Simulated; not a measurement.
# S, a composed functional: a self-consistent calculation at fixed positions

Program: an electronic-structure code (development build), plane waves with its own PAW datasets. The system is an isolated atom, molecule or cluster in a periodic box.

## Input

Lengths are in Å, energies in eV and positions fractional. Keys for the starting density, mixing and convergence are left out.

```yaml
crystal:
  lattice:
    - [8.619104, 0.0, 0.0]
    - [0.0, 11.698741, 0.0]
    - [0.0, 0.0, 8.766244]
  atoms:
    - { symbol: S, position: [0.065875, 0.930967, 0.558414] }
kpoints:
  mp_grid: { grid: [1, 1, 1], shift: [0.0, 0.0, 0.0] }
magnetization:
  spin_polarized: false
scf:
  occupations: { method: fermi_dirac }
  lower_state_search: "off"
hamiltonian:
  pseudopotentials: { kind: paw }
  xc:
    exchange: { pbe: { weight: 1.0, kappa: 0.914, mu: 0.2104 } }
    correlation: pbesol
basis:
  ecutwfc: 420
```

## Result

- Free energy: -900.0947 eV per cell, -900.0947 eV per atom (its zero depends on the PAW datasets)
- Energy extrapolated to zero smearing: -899.9038 eV per cell
- Valence electrons: 6
- k-points at the start of the run: 1
- Spin: not polarised

Electrons near each atom are the smooth valence density's integral over a sphere (radii in Å: S 1.32). The spheres may overlap, only waves up to 11 Å⁻¹ are summed, and the values aren't ionic charges.

| Atom | Electrons |
|---|---|
| S 1 | 4.69 |

Long-wave Fourier components of the smooth valence density, as its integral over the cell times exp(-iG·r), in electrons:

| h k l | d, Å | Re | Im |
|---|---|---|---|
| 0 1 0 | 11.699 | 5.12 | 2.37 |
| 0 0 1 | 8.766 | -5.02 | 1.93 |
| 1 0 0 | 8.619 | 4.91 | -2.16 |
| 0 1 1 | 7.015 | -5.06 | -0.34 |
| 0 1 -1 | 7.015 | -3.53 | -3.64 |
| 1 1 0 | 6.939 | 5.05 | 0.10 |
| 1 -1 0 | 6.939 | 3.34 | -3.79 |
| 1 0 1 | 6.146 | -3.42 | 3.39 |
| 1 0 -1 | 6.146 | -4.82 | 0.23 |
| 0 2 0 | 5.849 | 3.05 | 3.60 |
| 1 1 1 | 5.441 | -4.28 | 1.55 |
| 1 1 -1 | 5.441 | -4.21 | -1.72 |
| 1 -1 1 | 5.441 | -1.59 | 4.26 |
| 1 -1 -1 | 5.441 | -4.03 | 2.10 |

This state isn't known to be the ground state.
